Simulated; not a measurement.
# AgMg2PrZnO4C4H4, PBE: a self-consistent calculation at fixed positions

Program: an electronic-structure code (development build), plane waves with its own PAW datasets. The cell is a stack of two films. It was generated, and needn't be a real material.

## Input

Lengths are in Å, energies in eV and positions fractional. Keys for the starting density, mixing and convergence are left out.

```yaml
crystal:
  lattice:
    - [4.808453, 0.026641, 0.026934]
    - [1.756643, -4.412614, 0.014202]
    - [0.058263, -0.009959, 10.675235]
  atoms:
    - { symbol: Ag, position: [0.369682, 0.427971, 0.339688] }
    - { symbol: Mg, position: [0.394849, 0.43011, 0.055508] }
    - { symbol: Mg, position: [0.030259, 0.107195, 0.245333] }
    - { symbol: Pr, position: [0.697357, 0.762822, 0.146756] }
    - { symbol: Zn, position: [0.697957, 0.400071, 0.751773] }
    - { symbol: O, position: [0.842189, 0.145075, 0.606141] }
    - { symbol: O, position: [0.950417, 0.281079, 0.87928] }
    - { symbol: C, position: [0.012356, 0.66427, 0.518249] }
    - { symbol: C, position: [0.408515, 0.090266, 0.969628] }
    - { symbol: H, position: [0.157524, 0.528989, 0.556991] }
    - { symbol: H, position: [0.562286, 0.933946, 0.92431] }
    - { symbol: H, position: [0.837283, 0.58553, 0.472184] }
    - { symbol: H, position: [0.247953, 0.968261, 0.469707] }
    - { symbol: C, position: [0.849138, 0.864082, 0.612579] }
    - { symbol: C, position: [0.221753, 0.252521, 0.878601] }
    - { symbol: O, position: [0.711768, 0.768692, 0.682678] }
    - { symbol: O, position: [0.315062, 0.397007, 0.800278] }
kpoints:
  mp_grid: { grid: [4, 4, 2], shift: [0.0, 0.5, 0.5] }
magnetization:
  spin_polarized: false
scf:
  occupations: { method: fermi_dirac }
  lower_state_search: "off"
hamiltonian:
  pseudopotentials: { kind: paw }
  xc: pbe
basis:
  ecutwfc: 420
```

## Result

- Free energy: -25016.9297 eV per cell, -1471.5841 eV per atom (its zero depends on the PAW datasets)
- Energy extrapolated to zero smearing: -25016.6346 eV per cell
- Valence electrons: 108
- k-points at the start of the run: 16
- Spin: not polarised

Electrons near each atom are the smooth valence density's integral over a sphere (radii in Å: Ag 1.40, Mg 1.40, Pr 1.40, Zn 1.40, O 0.95, C 1.06, H 0.66). The spheres may overlap, only waves up to 11 Å⁻¹ are summed, and the values aren't ionic charges.

| Atom | Electrons |
|---|---|
| Ag 1 | 17.94 |
| Mg 2 | 9.51 |
| Mg 3 | 8.96 |
| Pr 4 | 10.56 |
| Zn 5 | 12.32 |
| O 6 | 5.89 |
| O 7 | 6.04 |
| C 8 | 4.68 |
| C 9 | 4.69 |
| H 10 | 1.22 |
| H 11 | 1.04 |
| H 12 | 0.79 |
| H 13 | 0.47 |
| C 14 | 5.88 |
| C 15 | 5.92 |
| O 16 | 6.12 |
| O 17 | 6.01 |

Long-wave Fourier components of the smooth valence density, as its integral over the cell times exp(-iG·r), in electrons:

| h k l | d, Å | Re | Im |
|---|---|---|---|
| 0 0 1 | 10.675 | 3.81 | -1.14 |
| 0 0 2 | 5.337 | -18.7 | 0.21 |
| 1 0 0 | 4.477 | -7.74 | 2.55 |
| 0 1 0 | 4.422 | -20.4 | -18.9 |
| 1 0 1 | 4.143 | -27.5 | 1.12 |
| 1 0 -1 | 4.115 | 10.1 | -9.16 |
| 0 1 1 | 4.088 | 5.25 | -8.07 |
| 0 1 -1 | 4.083 | -4.68 | -5.68 |
| 1 1 0 | 3.947 | 3.82 | 11.9 |
| 1 1 1 | 3.715 | 1.59 | -10.8 |
| 1 1 -1 | 3.690 | -16.6 | -6.52 |
| 0 0 3 | 3.558 | 7.66 | -1.44 |
| 1 0 2 | 3.446 | 24.5 | -12.8 |
| 1 0 -2 | 3.414 | -24.8 | -3.89 |

This state isn't known to be the ground state.
